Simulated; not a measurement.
# O6TaYBa2, PBE0: a self-consistent calculation at fixed positions

Program: an electronic-structure code (development build), plane waves with its own PAW datasets. The cell matches entry 7117504 of the Crystallography Open Database, at 1.006 times its volume per atom.

## Input

Lengths are in Å, energies in eV and positions fractional. Keys for the starting density, mixing and convergence are left out.

```yaml
crystal:
  lattice:
    - [0.0, 5.89699, 0.0]
    - [5.89699, 0.0, 0.0]
    - [2.948495, 2.948495, -4.182132]
  atoms:
    - { symbol: O, position: [0.278, 0.242, 0.0] }
    - { symbol: O, position: [0.242, 0.722, 0.0] }
    - { symbol: O, position: [0.722, 0.758, 0.0] }
    - { symbol: O, position: [0.758, 0.278, 0.0] }
    - { symbol: Ta, position: [0.5, 0.5, 0.0] }
    - { symbol: O, position: [0.269, 0.269, 0.462] }
    - { symbol: O, position: [0.731, 0.731, 0.538] }
    - { symbol: "Y", position: [0.0, 0.0, 0.0] }
    - { symbol: Ba, position: [0.75, 0.25, 0.5] }
    - { symbol: Ba, position: [0.25, 0.75, 0.5] }
kpoints:
  mp_grid: { grid: [2, 2, 3], shift: [0, 0, 0] }
magnetization:
  spin_polarized: false
scf:
  occupations: { method: methfessel_paxton, width: 0.0694 }
hamiltonian:
  pseudopotentials: { kind: paw }
  xc: pbe0
basis:
  ecutwfc: 420
```

## Result

The hybrid ran on the mesh above. Its free energy and density were then corrected to a 4×4×4 mesh, by adding the change that a PBE run showed between the two meshes.

- Free energy: -29109.1548 eV per cell, -2910.9155 eV per atom (its zero depends on the PAW datasets)
- Valence electrons: 80
- k-points at the start of the run: 8
- Spin: not polarised

Electrons near each atom are the smooth valence density's integral over a sphere (radii in Å: O 0.95, Ta 1.40, Y 1.40, Ba 1.40). The spheres may overlap, only waves up to 11 Å⁻¹ are summed, and the values aren't ionic charges.

| Atom | Electrons |
|---|---|
| O 1 | 5.79 |
| O 2 | 5.79 |
| O 3 | 5.79 |
| O 4 | 5.79 |
| Ta 5 | 11.94 |
| O 6 | 5.80 |
| O 7 | 5.80 |
| Y 8 | 9.25 |
| Ba 9 | 7.36 |
| Ba 10 | 7.36 |

Long-wave Fourier components of the smooth valence density, as its integral over the cell times exp(-iG·r), in electrons:

| h k l | d, Å | Re | Im |
|---|---|---|---|
| 0 1 0 | 4.820 | -4.26 | 0.00 |
| 0 1 1 | 4.820 | -4.26 | 0.00 |
| 1 0 0 | 4.820 | -4.26 | 0.00 |
| 1 0 1 | 4.820 | -4.26 | 0.00 |
| 0 0 1 | 4.182 | 15.8 | 0.00 |
| 1 1 1 | 4.170 | 15.2 | 0.00 |
| 1 -1 0 | 4.170 | 15.2 | 0.00 |
| 1 1 0 | 2.953 | 9.11 | 0.00 |
| 1 1 2 | 2.953 | 9.11 | 0.00 |
| 1 -1 1 | 2.953 | 9.11 | 0.00 |
| 1 -1 -1 | 2.953 | 9.11 | 0.00 |
| 0 2 1 | 2.949 | 9.58 | 0.00 |
| 2 0 1 | 2.949 | 9.58 | 0.00 |
| 0 1 2 | 2.521 | 1.01 | 0.00 |

This state isn't known to be the ground state.
